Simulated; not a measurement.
# Mg2Na2As2Ge2Ag2Sr, r2SCAN: a self-consistent calculation at fixed positions

Program: an electronic-structure code (development build), plane waves with its own PAW datasets. The cell is a stack of two films. It was generated, and needn't be a real material.

## Input

Lengths are in Å, energies in eV and positions fractional. Keys for the starting density, mixing and convergence are left out.

```yaml
crystal:
  lattice:
    - [4.364766, -0.018106, -0.00654]
    - [-0.018106, 4.381983, 0.045523]
    - [-0.019397, 0.135021, 12.671685]
  atoms:
    - { symbol: Mg, position: [0.533646, 0.942145, 0.058677] }
    - { symbol: Mg, position: [0.997269, 0.396849, 0.054819] }
    - { symbol: Na, position: [0.021543, 0.928093, 0.403151] }
    - { symbol: Na, position: [0.509279, 0.423024, 0.255511] }
    - { symbol: As, position: [0.038282, 0.921553, 0.181728] }
    - { symbol: As, position: [0.528866, 0.433224, 0.484045] }
    - { symbol: Ge, position: [0.052205, 0.695962, 0.93497] }
    - { symbol: Ge, position: [0.052625, 0.660008, 0.74023] }
    - { symbol: Ag, position: [0.054223, 0.171521, 0.644647] }
    - { symbol: Ag, position: [0.572544, 0.679372, 0.629873] }
    - { symbol: Sr, position: [0.559421, 0.182452, 0.837109] }
kpoints:
  mp_grid: { grid: [4, 4, 2], shift: [0.5, 0.5, 0.0] }
magnetization:
  spin_polarized: false
scf:
  occupations: { method: fermi_dirac, width: 0.1035 }
  lower_state_search: "off"
hamiltonian:
  pseudopotentials: { kind: paw }
  xc: r2scan
basis:
  ecutwfc: 500
```

## Result

- Free energy: -43928.2099 eV per cell, -3993.4736 eV per atom (its zero depends on the PAW datasets)
- Energy extrapolated to zero smearing: -43928.1403 eV per cell
- Valence electrons: 144
- k-points at the start of the run: 16
- Spin: not polarised

Electrons near each atom are the smooth valence density's integral over a sphere (radii in Å: Mg 1.40, Na 1.40, As 1.40, Ge 1.40, Ag 1.40, Sr 1.40). The spheres may overlap, only waves up to 11 Å⁻¹ are summed, and the values aren't ionic charges.

| Atom | Electrons |
|---|---|
| Mg 1 | 9.01 |
| Mg 2 | 9.53 |
| Na 3 | 8.25 |
| Na 4 | 8.26 |
| As 5 | 14.17 |
| As 6 | 14.18 |
| Ge 7 | 13.28 |
| Ge 8 | 13.20 |
| Ag 9 | 18.13 |
| Ag 10 | 18.41 |
| Sr 11 | 8.09 |

Long-wave Fourier components of the smooth valence density, as its integral over the cell times exp(-iG·r), in electrons:

| h k l | d, Å | Re | Im |
|---|---|---|---|
| 0 0 1 | 12.670 | -5.23 | 19.9 |
| 0 0 2 | 6.335 | -0.07 | -30.0 |
| 0 1 0 | 4.381 | -5.74 | 13.6 |
| 1 0 0 | 4.365 | 16.6 | -2.90 |
| 0 0 3 | 4.223 | 12.5 | 1.77 |
| 0 1 1 | 4.168 | 3.53 | -2.89 |
| 1 0 -1 | 4.130 | 17.4 | -9.38 |
| 1 0 1 | 4.123 | 18.3 | 0.87 |
| 0 1 -1 | 4.114 | 15.1 | 18.7 |
| 0 1 2 | 3.639 | -6.60 | -7.85 |
| 1 0 -2 | 3.599 | -12.8 | 8.17 |
| 1 0 2 | 3.589 | -9.77 | 2.23 |
| 0 1 -2 | 3.568 | -6.71 | 2.75 |
| 0 0 4 | 3.167 | -6.39 | 20.1 |

This state isn't known to be the ground state.
